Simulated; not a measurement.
# LaRe5, a composed functional: a self-consistent calculation at fixed positions

Program: an electronic-structure code (development build), plane waves with its own PAW datasets. The system is an isolated atom, molecule or cluster in a periodic box.

## Input

Lengths are in Å, energies in eV and positions fractional. Keys for the starting density, mixing and convergence are left out.

```yaml
crystal:
  lattice:
    - [15.865081, 0.0, 0.0]
    - [0.0, 15.865081, 0.0]
    - [0.0, 0.0, 15.865081]
  atoms:
    - { symbol: La, position: [0.5, 0.5, 0.5] }
    - { symbol: Re, position: [0.629100086, 0.5, 0.335980214] }
    - { symbol: Re, position: [0.629100086, 0.373662398, 0.239543248] }
    - { symbol: Re, position: [0.5, 0.5, 0.240825654] }
    - { symbol: Re, position: [0.370899914, 0.5, 0.335980214] }
    - { symbol: Re, position: [0.629100086, 0.247324797, 0.335980214] }
kpoints:
  mp_grid: { grid: [1, 1, 1], shift: [0.0, 0.0, 0.0] }
magnetization:
  spin_polarized: false
scf:
  occupations: { method: gaussian, width: 0.061 }
  lower_state_search: "off"
hamiltonian:
  pseudopotentials: { kind: paw }
  xc:
    exchange: { pbe: { weight: 1.0, kappa: 0.636, mu: 0.1959 } }
    correlation: { pbe: { weight: 1.0, beta: 0.0528 } }
basis:
  ecutwfc: 420
```

## Result

- Free energy: -60385.5890 eV per cell, -10064.2648 eV per atom (its zero depends on the PAW datasets)
- Energy extrapolated to zero smearing: -60385.5628 eV per cell
- Valence electrons: 86
- k-points at the start of the run: 1
- Spin: not polarised

Electrons near each atom are the smooth valence density's integral over a sphere (radii in Å: La 1.40, Re 1.40). The spheres may overlap, only waves up to 11 Å⁻¹ are summed, and the values aren't ionic charges.

| Atom | Electrons |
|---|---|
| La 1 | 8.14 |
| Re 2 | 13.39 |
| Re 3 | 13.36 |
| Re 4 | 13.32 |
| Re 5 | 13.25 |
| Re 6 | 13.17 |

Long-wave Fourier components of the smooth valence density, as its integral over the cell times exp(-iG·r), in electrons:

| h k l | d, Å | Re | Im |
|---|---|---|---|
| 0 0 1 | 15.865 | -31.1 | -67.4 |
| 0 1 0 | 15.865 | -64.3 | -25.2 |
| 1 0 0 | 15.865 | -65.4 | 21.3 |
| 0 1 1 | 11.218 | 0.51 | 55.6 |
| 0 1 -1 | 11.218 | 45.5 | -42.1 |
| 1 0 1 | 11.218 | 42.9 | 45.2 |
| 1 0 -1 | 11.218 | 4.33 | -54.5 |
| 1 1 0 | 11.218 | 68.4 | 9.81 |
| 1 -1 0 | 11.218 | 32.8 | -24.0 |
| 1 1 1 | 9.160 | -14.7 | -58.2 |
| 1 1 -1 | 9.160 | -31.0 | 48.2 |
| 1 -1 1 | 9.160 | -35.3 | -17.4 |
| 1 -1 -1 | 9.160 | 8.75 | 25.4 |
| 0 0 2 | 7.933 | -37.5 | 33.3 |

This state isn't known to be the ground state.
